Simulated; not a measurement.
# Ag2AsGdO4, r2SCAN: a self-consistent calculation at fixed positions

Program: an electronic-structure code (development build), plane waves with its own PAW datasets. The cell is a known structure type with other elements put in, at an estimated volume. It was generated, and needn't be a real material.

## Input

Lengths are in Å, energies in eV and positions fractional. Keys for the starting density, mixing and convergence are left out.

```yaml
crystal:
  lattice:
    - [-2.880086, 2.880086, 3.454952]
    - [2.880086, -2.880086, 3.454952]
    - [2.880086, 2.880086, -3.454952]
  atoms:
    - { symbol: Ag, position: [0.25, 0.75, 0.5] }
    - { symbol: Ag, position: [0.75, 0.25, 0.5] }
    - { symbol: As, position: [0.0, 0.0, 0.0] }
    - { symbol: Gd, position: [0.5, 0.5, 0.0] }
    - { symbol: O, position: [0.0315, 0.6965, 0.0] }
    - { symbol: O, position: [0.3035, 0.3035, 0.335] }
    - { symbol: O, position: [0.6965, 0.0315, 0.0] }
    - { symbol: O, position: [0.9685, 0.9685, 0.665] }
kpoints:
  mp_grid: { grid: [4, 4, 5], shift: [0.5, 0.5, 0.0] }
magnetization:
  spin_polarized: false
scf:
  occupations: { method: fermi_dirac }
  lower_state_search: standard
hamiltonian:
  pseudopotentials: { kind: paw }
  xc: r2scan
basis:
  ecutwfc: 500
```

## Result

- Free energy: -31683.7045 eV per cell, -3960.4631 eV per atom (its zero depends on the PAW datasets)
- Energy extrapolated to zero smearing: -31683.6749 eV per cell
- Valence electrons: 95
- k-points at the start of the run: 26
- Spin: not polarised

Electrons near each atom are the smooth valence density's integral over a sphere (radii in Å: Ag 1.40, As 1.40, Gd 1.40, O 0.95). The spheres may overlap, only waves up to 11 Å⁻¹ are summed, and the values aren't ionic charges.

| Atom | Electrons |
|---|---|
| Ag 1 | 18.11 |
| Ag 2 | 18.11 |
| As 3 | 17.40 |
| Gd 4 | 15.78 |
| O 5 | 5.84 |
| O 6 | 5.84 |
| O 7 | 5.84 |
| O 8 | 5.84 |

Long-wave Fourier components of the smooth valence density, as its integral over the cell times exp(-iG·r), in electrons:

| h k l | d, Å | Re | Im |
|---|---|---|---|
| 0 1 0 | 4.425 | 5.25 | -0.01 |
| 0 1 -1 | 4.425 | 5.25 | 0.00 |
| 1 0 0 | 4.425 | 5.25 | -0.01 |
| 1 0 -1 | 4.425 | 5.25 | 0.00 |
| 0 0 1 | 4.073 | -0.58 | 0.02 |
| 1 -1 0 | 4.073 | -0.57 | 0.00 |
| 1 1 -1 | 3.455 | -7.91 | 0.00 |
| 1 -1 1 | 2.880 | 35.6 | 0.01 |
| 1 -1 -1 | 2.880 | 35.6 | -0.01 |
| 1 1 0 | 2.635 | 40.8 | 12.2 |
| 0 2 -1 | 2.635 | 40.8 | -12.2 |
| 1 1 -2 | 2.635 | 40.8 | 12.2 |
| 2 0 -1 | 2.635 | 40.8 | -12.2 |
| 0 1 1 | 2.414 | -2.74 | 8.60 |

This state isn't known to be the ground state.
